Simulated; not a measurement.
# Ga3Fe9, PBE: a self-consistent calculation at fixed positions

Program: an electronic-structure code (development build), plane waves with its own PAW datasets. The cell is a slab in vacuum. It was generated, and needn't be a real material.

## Input

Lengths are in Å, energies in eV and positions fractional. Keys for the starting density, mixing and convergence are left out.

```yaml
crystal:
  lattice:
    - [3.711569, 0.0, 0.0]
    - [-0.159374, -5.205549, 0.0]
    - [0.0, 0.0, 18.920943]
  atoms:
    - { symbol: Ga, position: [0.996554, 0.652775, 0.10616] }
    - { symbol: Ga, position: [0.943793, 0.176092, 0.24844] }
    - { symbol: Ga, position: [0.989324, 0.70727, 0.398495] }
    - { symbol: Fe, position: [0.503058, 0.866041, 0.034056] }
    - { symbol: Fe, position: [0.465091, 0.370559, 0.174042] }
    - { symbol: Fe, position: [0.431228, 0.938895, 0.308007] }
    - { symbol: Fe, position: [0.525685, 0.36427, 0.034486] }
    - { symbol: Fe, position: [0.510603, 0.944629, 0.176359] }
    - { symbol: Fe, position: [0.461718, 0.428727, 0.313857] }
    - { symbol: Fe, position: [0.951433, 0.170152, 0.109258] }
    - { symbol: Fe, position: [0.99756, 0.662816, 0.252581] }
    - { symbol: Fe, position: [0.965526, 0.198058, 0.389753] }
kpoints:
  mp_grid: { grid: [5, 4, 1], shift: [0.0, 0.5, 0.0] }
magnetization:
  spin_polarized: false
scf:
  occupations: { method: fermi_dirac }
  lower_state_search: "off"
hamiltonian:
  pseudopotentials: { kind: paw }
  xc: pbe
basis:
  ecutwfc: 420
```

## Result

- Free energy: -51662.9703 eV per cell, -4305.2475 eV per atom (its zero depends on the PAW datasets)
- Energy extrapolated to zero smearing: -51662.4162 eV per cell
- Valence electrons: 183
- k-points at the start of the run: 10
- Spin: not polarised

Electrons near each atom are the smooth valence density's integral over a sphere (radii in Å: Ga 1.40, Fe 1.40). The spheres may overlap, only waves up to 11 Å⁻¹ are summed, and the values aren't ionic charges.

| Atom | Electrons |
|---|---|
| Ga 1 | 12.22 |
| Ga 2 | 12.54 |
| Ga 3 | 11.88 |
| Fe 4 | 15.34 |
| Fe 5 | 15.94 |
| Fe 6 | 15.76 |
| Fe 7 | 15.38 |
| Fe 8 | 15.89 |
| Fe 9 | 15.70 |
| Fe 10 | 15.87 |
| Fe 11 | 15.71 |
| Fe 12 | 15.31 |

Long-wave Fourier components of the smooth valence density, as its integral over the cell times exp(-iG·r), in electrons:

| h k l | d, Å | Re | Im |
|---|---|---|---|
| 0 0 1 | 18.921 | 33.2 | -129 |
| 0 0 2 | 9.460 | -27.8 | -16.3 |
| 0 0 3 | 6.307 | 20.8 | -22.1 |
| 0 1 0 | 5.205 | 3.64 | -10.1 |
| 0 1 1 | 5.019 | -6.55 | -6.11 |
| 0 1 -1 | 5.019 | 8.91 | -0.36 |
| 0 0 4 | 4.730 | -9.21 | -22.0 |
| 0 1 2 | 4.561 | -5.65 | -0.53 |
| 0 1 -2 | 4.561 | 3.60 | 3.85 |
| 0 1 3 | 4.015 | -8.58 | 3.00 |
| 0 1 -3 | 4.015 | 2.39 | 5.09 |
| 0 0 5 | 3.784 | 5.66 | -8.78 |
| 1 0 0 | 3.710 | -7.34 | 3.14 |
| 1 0 1 | 3.640 | -27.7 | 4.97 |

This state isn't known to be the ground state.
